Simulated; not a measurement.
# Pt6Lu2, r2SCAN: a self-consistent calculation at fixed positions

Program: an electronic-structure code (development build), plane waves with its own PAW datasets. The cell is strained, with displaced atoms. It was generated, and needn't be a real material.

## Input

Lengths are in Å, energies in eV and positions fractional. Keys for the starting density, mixing and convergence are left out.

```yaml
crystal:
  lattice:
    - [4.005497, 0.011593, -4.034477]
    - [0.021459, 4.001453, 0.009866]
    - [4.077221, 0.031325, 4.106201]
  atoms:
    - { symbol: Pt, position: [0.249652, 0.510851, 0.745751] }
    - { symbol: Pt, position: [0.74163, 0.500132, 0.249119] }
    - { symbol: Pt, position: [0.001132, 0.994576, 0.51374] }
    - { symbol: Pt, position: [0.500946, 0.007207, 0.005998] }
    - { symbol: Pt, position: [0.255312, 0.501953, 0.265023] }
    - { symbol: Pt, position: [0.750088, 0.498915, 0.747256] }
    - { symbol: Lu, position: [0.003018, 0.989993, 0.996751] }
    - { symbol: Lu, position: [0.511306, 0.015781, 0.502718] }
kpoints:
  mp_grid: { grid: [3, 5, 3], shift: [0.0, 0.5, 0.0] }
magnetization:
  spin_polarized: false
scf:
  occupations: { method: fermi_dirac }
  lower_state_search: "off"
hamiltonian:
  pseudopotentials: { kind: paw }
  xc: r2scan
basis:
  ecutwfc: 500
```

## Result

- Free energy: -104717.0672 eV per cell, -13089.6334 eV per atom (its zero depends on the PAW datasets)
- Energy extrapolated to zero smearing: -104716.9794 eV per cell
- Valence electrons: 158
- k-points at the start of the run: 23
- Spin: not polarised

Electrons near each atom are the smooth valence density's integral over a sphere (radii in Å: Pt 1.40, Lu 1.40). The spheres may overlap, only waves up to 11 Å⁻¹ are summed, and the values aren't ionic charges.

| Atom | Electrons |
|---|---|
| Pt 1 | 17.12 |
| Pt 2 | 17.11 |
| Pt 3 | 17.13 |
| Pt 4 | 17.10 |
| Pt 5 | 17.10 |
| Pt 6 | 17.13 |
| Lu 7 | 23.14 |
| Lu 8 | 23.22 |

Long-wave Fourier components of the smooth valence density, as its integral over the cell times exp(-iG·r), in electrons:

| h k l | d, Å | Re | Im |
|---|---|---|---|
| 0 0 1 | 5.786 | -2.03 | 1.65 |
| 1 0 0 | 5.685 | -1.25 | 1.12 |
| 1 0 -1 | 4.070 | 12.8 | -3.11 |
| 1 0 1 | 4.041 | 12.8 | 2.79 |
| 0 1 0 | 4.001 | 12.7 | 0.13 |
| 0 1 1 | 3.308 | 1.01 | 3.23 |
| 1 1 0 | 3.279 | 2.24 | 4.76 |
| 0 1 -1 | 3.274 | 2.24 | 0.73 |
| 1 -1 0 | 3.266 | -0.11 | -2.94 |
| 0 0 2 | 2.893 | 12.6 | -1.53 |
| 1 -1 -1 | 2.860 | 12.6 | -1.79 |
| 1 1 1 | 2.858 | 12.3 | -1.88 |
| 1 1 -1 | 2.846 | 12.5 | -4.07 |
| 2 0 0 | 2.842 | 12.5 | -3.68 |

This state isn't known to be the ground state.
